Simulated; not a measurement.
# Ni2Si2Nd, PBE: a self-consistent calculation at fixed positions

Program: an electronic-structure code (development build), plane waves with its own PAW datasets. The cell is a known structure type with other elements put in, at an estimated volume. It was generated, and needn't be a real material.

## Input

Lengths are in Å, energies in eV and positions fractional. Keys for the starting density, mixing and convergence are left out.

```yaml
crystal:
  lattice:
    - [0.0, 4.08759242, 0.0]
    - [4.08759242, 0.0, 0.0]
    - [2.04379672, 2.04379672, -4.95801336]
  atoms:
    - { symbol: Ni, position: [0.25, 0.75, 0.5], spin: 2.0 }
    - { symbol: Ni, position: [0.75, 0.25, 0.5], spin: 2.0 }
    - { symbol: Si, position: [0.3711, 0.3711, 0.2578] }
    - { symbol: Si, position: [0.6289, 0.6289, 0.7422] }
    - { symbol: Nd, position: [0.0, 0.0, 0.0], spin: 3.0 }
kpoints:
  mp_grid: { grid: [5, 5, 4], shift: [0.5, 0.5, 0.5] }
magnetization:
  spin_polarized: true
scf:
  occupations: { method: fermi_dirac }
hamiltonian:
  pseudopotentials: { kind: paw }
  xc: pbe
basis:
  ecutwfc: 420
```

## Result

- Free energy: -20285.8910 eV per cell, -4057.1782 eV per atom (its zero depends on the PAW datasets)
- Energy extrapolated to zero smearing: -20285.7914 eV per cell
- Valence electrons: 58
- k-points at the start of the run: 30
- Spin: collinear
- Total spin moment of the cell: about 3.4 μB

Electrons near each atom are the smooth valence density's integral over a sphere (radii in Å: Ni 1.38, Si 1.40, Nd 1.40). The spheres may overlap, only waves up to 11 Å⁻¹ are summed, and the values aren't ionic charges. The spin moments are the program's own, from other spheres that don't overlap.

| Atom | Electrons | Spin moment, μB |
|---|---|---|
| Ni 1 | 17.81 | 0.04 |
| Ni 2 | 17.81 | 0.04 |
| Si 3 | 3.55 | 0.00 |
| Si 4 | 3.55 | 0.00 |
| Nd 5 | 11.57 | 3.18 |

Long-wave Fourier components of the smooth valence density, as its integral over the cell times exp(-iG·r), in electrons:

| h k l | d, Å | Re | Im |
|---|---|---|---|
| 0 0 1 | 4.958 | -22.2 | 0.00 |
| 0 1 0 | 3.779 | 5.90 | 0.00 |
| 0 1 1 | 3.779 | 5.90 | 0.00 |
| 1 0 0 | 3.779 | 5.90 | 0.00 |
| 1 0 1 | 3.779 | 5.90 | 0.00 |
| 1 -1 0 | 2.890 | -18.7 | 0.00 |
| 1 1 1 | 2.890 | -18.7 | 0.00 |
| 0 1 -1 | 2.570 | 6.18 | 0.00 |
| 1 0 -1 | 2.570 | 6.18 | 0.00 |
| 0 1 2 | 2.570 | 6.17 | 0.00 |
| 1 0 2 | 2.570 | 6.17 | 0.00 |
| 1 1 0 | 2.497 | 29.5 | 0.00 |
| 1 -1 1 | 2.497 | 29.5 | 0.00 |
| 1 -1 -1 | 2.497 | 29.5 | 0.00 |

This state isn't known to be the ground state. An open f shell has many self-consistent states, and a run often ends in a higher one.
